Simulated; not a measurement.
# Sn3Sc3Ni6, r2SCAN: a self-consistent calculation at fixed positions

Program: an electronic-structure code (development build), plane waves with its own PAW datasets. The cell is a slab in vacuum. It was generated, and needn't be a real material.

## Input

Lengths are in Å, energies in eV and positions fractional. Keys for the starting density, mixing and convergence are left out.

```yaml
crystal:
  lattice:
    - [4.35563, 0.0, 0.0]
    - [-0.052167, -4.353865, 0.0]
    - [0.0, 0.0, 24.77378838]
  atoms:
    - { symbol: Sn, position: [0.625207, 0.361215, 0.40190296] }
    - { symbol: Sn, position: [0.093712, 0.882417, 0.52609483] }
    - { symbol: Sn, position: [0.660349, 0.412016, 0.65082238] }
    - { symbol: Sc, position: [0.158362, 0.869812, 0.39993199] }
    - { symbol: Sc, position: [0.619854, 0.3772, 0.52426222] }
    - { symbol: Sc, position: [0.146424, 0.964742, 0.65689543] }
    - { symbol: Ni, position: [0.126166, 0.426287, 0.34310457] }
    - { symbol: Ni, position: [0.649455, 0.890887, 0.46420846] }
    - { symbol: Ni, position: [0.125821, 0.401239, 0.58986834] }
    - { symbol: Ni, position: [0.614534, 0.903969, 0.34739885] }
    - { symbol: Ni, position: [0.09298, 0.36718, 0.46230838] }
    - { symbol: Ni, position: [0.544923, 0.901443, 0.58534643] }
kpoints:
  mp_grid: { grid: [4, 4, 1], shift: [0.0, 0.0, 0.0] }
magnetization:
  spin_polarized: false
scf:
  occupations: { method: fermi_dirac, width: 0.0121 }
  lower_state_search: "off"
hamiltonian:
  pseudopotentials: { kind: paw }
  xc: r2scan
efield:
  axis: 3
  dipole_correction: true
basis:
  ecutwfc: 500
```

## Result

- Free energy: -59610.8651 eV per cell, -4967.5721 eV per atom (its zero depends on the PAW datasets)
- Energy extrapolated to zero smearing: -59610.8619 eV per cell
- Valence electrons: 183
- k-points at the start of the run: 10
- Spin: not polarised

Electrons near each atom are the smooth valence density's integral over a sphere (radii in Å: Sn 1.40, Sc 1.40, Ni 1.38). The spheres may overlap, only waves up to 11 Å⁻¹ are summed, and the values aren't ionic charges.

| Atom | Electrons |
|---|---|
| Sn 1 | 12.61 |
| Sn 2 | 12.56 |
| Sn 3 | 12.40 |
| Sc 4 | 9.88 |
| Sc 5 | 9.81 |
| Sc 6 | 9.51 |
| Ni 7 | 17.46 |
| Ni 8 | 17.88 |
| Ni 9 | 17.79 |
| Ni 10 | 17.57 |
| Ni 11 | 17.84 |
| Ni 12 | 17.81 |

Long-wave Fourier components of the smooth valence density, as its integral over the cell times exp(-iG·r), in electrons:

| h k l | d, Å | Re | Im |
|---|---|---|---|
| 0 0 1 | 24.774 | -144 | -9.24 |
| 0 0 2 | 12.387 | 56.9 | 9.85 |
| 0 0 3 | 8.258 | 18.2 | -1.05 |
| 0 0 4 | 6.193 | -40.1 | -8.67 |
| 0 0 5 | 4.955 | 16.0 | 8.31 |
| 1 0 0 | 4.355 | -2.09 | -0.64 |
| 0 1 0 | 4.354 | -0.02 | -4.43 |
| 1 0 1 | 4.290 | 3.02 | -0.67 |
| 1 0 -1 | 4.290 | -1.08 | 0.69 |
| 0 1 1 | 4.288 | 1.40 | 3.66 |
| 0 1 -1 | 4.288 | -4.26 | 2.20 |
| 0 0 6 | 4.129 | 14.2 | 5.64 |
| 1 0 2 | 4.109 | -3.32 | 2.80 |
| 1 0 -2 | 4.109 | 7.38 | 0.23 |

This state isn't known to be the ground state.
